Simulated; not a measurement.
# H8Ba4, r2SCAN: a self-consistent calculation at fixed positions

Program: an electronic-structure code (development build), plane waves with its own PAW datasets. The cell is strained, with displaced atoms. It was generated, and needn't be a real material.

## Input

Lengths are in Å, energies in eV and positions fractional. Keys for the starting density, mixing and convergence are left out.

```yaml
crystal:
  lattice:
    - [6.984233, 0.016578, 0.17963]
    - [0.010173, 4.194087, 0.078388]
    - [0.207822, 0.147785, 8.065232]
  atoms:
    - { symbol: H, position: [0.053352, 0.254853, 0.18495] }
    - { symbol: H, position: [0.442595, 0.675148, 0.707409] }
    - { symbol: H, position: [0.556108, 0.248545, 0.328746] }
    - { symbol: H, position: [0.960021, 0.805323, 0.837602] }
    - { symbol: Ba, position: [0.232736, 0.221503, 0.9431] }
    - { symbol: Ba, position: [0.223861, 0.741469, 0.413015] }
    - { symbol: Ba, position: [0.75014, 0.254648, 0.593698] }
    - { symbol: Ba, position: [0.769263, 0.721075, 0.115715] }
    - { symbol: H, position: [0.657857, 0.220998, 0.901106] }
    - { symbol: H, position: [0.877617, 0.791647, 0.408742] }
    - { symbol: H, position: [0.138101, 0.2888, 0.575091] }
    - { symbol: H, position: [0.328787, 0.72072, 0.10228] }
kpoints:
  mp_grid: { grid: [3, 4, 3], shift: [0.5, 0.0, 0.5] }
magnetization:
  spin_polarized: false
scf:
  occupations: { method: fermi_dirac }
  lower_state_search: "off"
hamiltonian:
  pseudopotentials: { kind: paw }
  xc: r2scan
basis:
  ecutwfc: 500
```

## Result

- Free energy: -23991.7214 eV per cell, -1999.3101 eV per atom (its zero depends on the PAW datasets)
- Energy extrapolated to zero smearing: -23991.7214 eV per cell
- Valence electrons: 48
- k-points at the start of the run: 19
- Spin: not polarised

Electrons near each atom are the smooth valence density's integral over a sphere (radii in Å: H 0.66, Ba 1.40). The spheres may overlap, only waves up to 11 Å⁻¹ are summed, and the values aren't ionic charges.

| Atom | Electrons |
|---|---|
| H 1 | 0.65 |
| H 2 | 0.59 |
| H 3 | 0.61 |
| H 4 | 0.62 |
| Ba 5 | 7.36 |
| Ba 6 | 7.36 |
| Ba 7 | 7.33 |
| Ba 8 | 7.32 |
| H 9 | 0.63 |
| H 10 | 0.68 |
| H 11 | 0.66 |
| H 12 | 0.66 |

Long-wave Fourier components of the smooth valence density, as its integral over the cell times exp(-iG·r), in electrons:

| h k l | d, Å | Re | Im |
|---|---|---|---|
| 0 0 1 | 8.053 | 0.04 | -2.34 |
| 1 0 0 | 6.977 | 3.44 | -0.16 |
| 1 0 1 | 5.413 | -0.74 | -2.30 |
| 1 0 -1 | 5.144 | 0.36 | -0.04 |
| 0 1 0 | 4.192 | -0.58 | -0.19 |
| 0 0 2 | 4.027 | 8.01 | -1.29 |
| 0 1 1 | 3.776 | 9.54 | 0.14 |
| 0 1 -1 | 3.663 | -7.68 | -1.36 |
| 1 1 0 | 3.599 | 1.19 | 0.33 |
| 1 -1 0 | 3.588 | 0.13 | -1.60 |
| 1 0 2 | 3.568 | 13.2 | -2.69 |
| 2 0 0 | 3.489 | -15.1 | -1.48 |
| 1 0 -2 | 3.413 | -9.73 | -3.27 |
| 1 1 1 | 3.359 | -11.1 | -0.03 |

This state isn't known to be the ground state.
